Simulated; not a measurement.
# N6Sm3V2, PBE: a self-consistent calculation at fixed positions

Program: an electronic-structure code (development build), plane waves with its own PAW datasets. The cell is a known structure type with other elements put in, then strained and with its atoms displaced. It was generated, and needn't be a real material.

## Input

Lengths are in Å, energies in eV and positions fractional. Keys for the starting density, mixing and convergence are left out.

```yaml
crystal:
  lattice:
    - [0.001377, 3.789268, 0.003084]
    - [3.814148, 0.001377, 0.004436]
    - [1.896282, 1.88734, -9.901492]
  atoms:
    - { symbol: "N", position: [0.913095, 0.408946, 0.17223] }
    - { symbol: "N", position: [0.387781, 0.903494, 0.180331] }
    - { symbol: "N", position: [0.071545, 0.585434, 0.841862] }
    - { symbol: "N", position: [0.58979, 0.065839, 0.839404] }
    - { symbol: Sm, position: [0.033045, 0.998978, 0.003223] }
    - { symbol: V, position: [0.39754, 0.374712, 0.206465] }
    - { symbol: V, position: [0.626867, 0.595307, 0.807241] }
    - { symbol: "N", position: [0.34441, 0.35149, 0.374991] }
    - { symbol: "N", position: [0.657255, 0.676228, 0.624058] }
    - { symbol: Sm, position: [0.834771, 0.830994, 0.348392] }
    - { symbol: Sm, position: [0.153563, 0.177208, 0.636531] }
kpoints:
  mp_grid: { grid: [5, 5, 2], shift: [0.0, 0.5, 0.5] }
magnetization:
  spin_polarized: false
scf:
  occupations: { method: fermi_dirac }
  lower_state_search: "off"
hamiltonian:
  pseudopotentials: { kind: paw }
  xc: pbe
basis:
  ecutwfc: 420
```

## Result

- Free energy: -32862.5162 eV per cell, -2987.5015 eV per atom (its zero depends on the PAW datasets)
- Energy extrapolated to zero smearing: -32861.4868 eV per cell
- Valence electrons: 104
- k-points at the start of the run: 25
- Spin: not polarised

Electrons near each atom are the smooth valence density's integral over a sphere (radii in Å: N 1.02, Sm 1.40, V 1.40). The spheres may overlap, only waves up to 11 Å⁻¹ are summed, and the values aren't ionic charges.

| Atom | Electrons |
|---|---|
| N 1 | 4.94 |
| N 2 | 4.97 |
| N 3 | 4.95 |
| N 4 | 4.92 |
| Sm 5 | 13.81 |
| V 6 | 14.09 |
| V 7 | 13.75 |
| N 8 | 4.96 |
| N 9 | 4.80 |
| Sm 10 | 13.78 |
| Sm 11 | 13.66 |

Long-wave Fourier components of the smooth valence density, as its integral over the cell times exp(-iG·r), in electrons:

| h k l | d, Å | Re | Im |
|---|---|---|---|
| 0 0 1 | 9.905 | 6.91 | -2.04 |
| 0 0 2 | 4.953 | -19.8 | 1.39 |
| 0 1 0 | 3.747 | 1.65 | -0.63 |
| 0 1 1 | 3.744 | 0.86 | -0.25 |
| 1 0 0 | 3.723 | 3.43 | -0.71 |
| 1 0 1 | 3.721 | -1.10 | 0.14 |
| 0 1 -1 | 3.306 | 4.68 | 1.86 |
| 0 0 3 | 3.302 | 2.89 | 6.18 |
| 0 1 2 | 3.300 | 0.87 | -2.00 |
| 1 0 -1 | 3.289 | 6.01 | -1.72 |
| 1 0 2 | 3.284 | 0.81 | -5.25 |
| 0 1 -2 | 2.751 | 29.5 | 1.60 |
| 0 1 3 | 2.745 | 29.1 | 0.89 |
| 1 0 -2 | 2.741 | 29.2 | -1.33 |

This state isn't known to be the ground state.
